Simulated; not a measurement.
# Ge2O8Cd2Li4, a composed functional: a self-consistent calculation at fixed positions

Program: an electronic-structure code (development build), plane waves with its own PAW datasets. The cell is disordered. It was generated, and needn't be a real material.

## Input

Lengths are in Å, energies in eV and positions fractional. Keys for the starting density, mixing and convergence are left out.

```yaml
crystal:
  lattice:
    - [6.143758, 0.972755, -0.971399]
    - [-0.133436, 5.69173, -0.982088]
    - [0.031007, 0.115565, 5.761021]
  atoms:
    - { symbol: Ge, position: [0.95307, 0.473271, 0.094795] }
    - { symbol: Ge, position: [0.221016, 0.756272, 0.125985] }
    - { symbol: O, position: [0.866973, 0.140963, 0.137373] }
    - { symbol: O, position: [0.176944, 0.242424, 0.32281] }
    - { symbol: O, position: [0.573621, 0.313429, 0.982198] }
    - { symbol: O, position: [0.645962, 0.234372, 0.314772] }
    - { symbol: O, position: [0.405277, 0.056711, 0.191044] }
    - { symbol: O, position: [0.387986, 0.027208, 0.52969] }
    - { symbol: Cd, position: [0.464424, 0.63663, 0.76397] }
    - { symbol: Cd, position: [0.631756, 0.714788, 0.342991] }
    - { symbol: Li, position: [0.839243, 0.83882, 0.861726] }
    - { symbol: Li, position: [0.188425, 0.063018, 0.83101] }
    - { symbol: Li, position: [0.067716, 0.69807, 0.506663] }
    - { symbol: Li, position: [0.791451, 0.269405, 0.693373] }
    - { symbol: O, position: [0.995468, 0.071032, 0.423802] }
    - { symbol: O, position: [0.312497, 0.3524, 0.101694] }
kpoints:
  mp_grid: { grid: [3, 3, 3], shift: [0.5, 0.0, 0.0] }
magnetization:
  spin_polarized: false
scf:
  occupations: { method: fermi_dirac, width: 0.0286 }
  lower_state_search: "off"
hamiltonian:
  pseudopotentials: { kind: paw }
  xc: { exchange: { pbe: 0.3, rpw86: 0.7 }, correlation: lyp }
basis:
  ecutwfc: 420
```

## Result

- Free energy: -30576.6051 eV per cell, -1911.0378 eV per atom (its zero depends on the PAW datasets)
- Energy extrapolated to zero smearing: -30576.5985 eV per cell
- Valence electrons: 128
- k-points at the start of the run: 14
- Spin: not polarised

Electrons near each atom are the smooth valence density's integral over a sphere (radii in Å: Ge 1.40, O 0.95, Cd 1.40, Li 1.40). The spheres may overlap, only waves up to 11 Å⁻¹ are summed, and the values aren't ionic charges.

| Atom | Electrons |
|---|---|
| Ge 1 | 12.97 |
| Ge 2 | 12.91 |
| O 3 | 5.42 |
| O 4 | 5.39 |
| O 5 | 5.40 |
| O 6 | 5.32 |
| O 7 | 5.40 |
| O 8 | 5.37 |
| Cd 9 | 18.74 |
| Cd 10 | 18.73 |
| Li 11 | 2.73 |
| Li 12 | 2.77 |
| Li 13 | 2.77 |
| Li 14 | 2.78 |
| O 15 | 5.41 |
| O 16 | 5.45 |

Long-wave Fourier components of the smooth valence density, as the integral over the cell of the density times exp(-iG·r), in electrons:

| h k l | d, Å | Re | Im |
|---|---|---|---|
| 1 0 0 | 6.170 | -17.8 | -3.97 |
| 0 1 0 | 5.658 | -10.0 | 11.7 |
| 0 0 1 | 5.652 | 10.6 | -29.7 |
| 1 1 0 | 4.487 | 7.22 | -22.8 |
| 1 0 -1 | 4.455 | 4.82 | 4.20 |
| 0 1 -1 | 4.288 | -8.18 | 0.55 |
| 1 0 1 | 3.929 | 11.1 | -19.7 |
| 1 -1 0 | 3.912 | 1.55 | 9.53 |
| 1 1 -1 | 3.904 | 8.46 | -7.17 |
| 0 1 1 | 3.761 | -21.9 | -11.5 |
| 1 -1 1 | 3.233 | -22.2 | 2.20 |
| 1 1 1 | 3.222 | 6.72 | 27.9 |
| 1 -1 -1 | 3.200 | -11.1 | -12.4 |
| 2 0 0 | 3.085 | 9.76 | -0.99 |

This state isn't known to be the ground state.
